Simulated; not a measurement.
# Sn2LaNi2, a composed functional: a self-consistent calculation at fixed positions

Program: an electronic-structure code (development build), plane waves with its own PAW datasets. The cell matches entry 1539400 of the Crystallography Open Database, at 1.016 times its volume per atom.

## Input

Lengths are in Å, energies in eV and positions fractional. Keys for the starting density, mixing and convergence are left out.

```yaml
crystal:
  lattice:
    - [0.0, 4.484257, 0.0]
    - [4.484257, 0.0, 0.0]
    - [2.242128, 2.242128, -5.121562]
  atoms:
    - { symbol: Sn, position: [0.375, 0.375, 0.25] }
    - { symbol: Sn, position: [0.625, 0.625, 0.75] }
    - { symbol: La, position: [0.0, 0.0, 0.0] }
    - { symbol: Ni, position: [0.75, 0.25, 0.5] }
    - { symbol: Ni, position: [0.25, 0.75, 0.5] }
kpoints:
  mp_grid: { grid: [3, 3, 2], shift: [0, 0, 0] }
magnetization:
  spin_polarized: false
scf:
  occupations: { method: methfessel_paxton, width: 0.0915 }
hamiltonian:
  pseudopotentials: { kind: paw }
  xc:
    exchange: hjs_pbesol
    correlation: pbesol
    exx: { coeff: 0.251, omega: 0.292 }
basis:
  ecutwfc: 420
```

## Result

The hybrid ran on the mesh above. Its free energy and density were then corrected to a 5×5×4 mesh, by adding the change that a PBEsol run showed between the two meshes.

- Free energy: -29766.0886 eV per cell, -5953.2177 eV per atom (its zero depends on the PAW datasets)
- Valence electrons: 75
- k-points at the start of the run: 8
- Spin: not polarised

Electrons near each atom are the smooth valence density's integral over a sphere (radii in Å: Sn 1.40, La 1.40, Ni 1.38). The spheres may overlap, only waves up to 11 Å⁻¹ are summed, and the values aren't ionic charges.

| Atom | Electrons |
|---|---|
| Sn 1 | 12.56 |
| Sn 2 | 12.56 |
| La 3 | 8.06 |
| Ni 4 | 17.68 |
| Ni 5 | 17.68 |

Long-wave Fourier components of the smooth valence density, as its integral over the cell times exp(-iG·r), in electrons:

| h k l | d, Å | Re | Im |
|---|---|---|---|
| 0 0 1 | 5.122 | -25.2 | 0.00 |
| 0 1 0 | 4.108 | -8.38 | 0.00 |
| 1 0 0 | 4.108 | -8.38 | 0.00 |
| 0 1 1 | 4.108 | -8.38 | 0.00 |
| 1 0 1 | 4.108 | -8.38 | 0.00 |
| 1 -1 0 | 3.171 | -6.81 | 0.00 |
| 1 1 1 | 3.171 | -6.79 | 0.00 |
| 0 1 -1 | 2.716 | 13.8 | 0.00 |
| 1 0 -1 | 2.716 | 13.8 | 0.00 |
| 0 1 2 | 2.716 | 13.8 | 0.00 |
| 1 0 2 | 2.716 | 13.8 | 0.00 |
| 1 1 0 | 2.696 | 29.1 | 0.00 |
| 1 -1 1 | 2.696 | 29.1 | 0.00 |
| 1 -1 -1 | 2.696 | 29.1 | 0.00 |

This state isn't known to be the ground state.
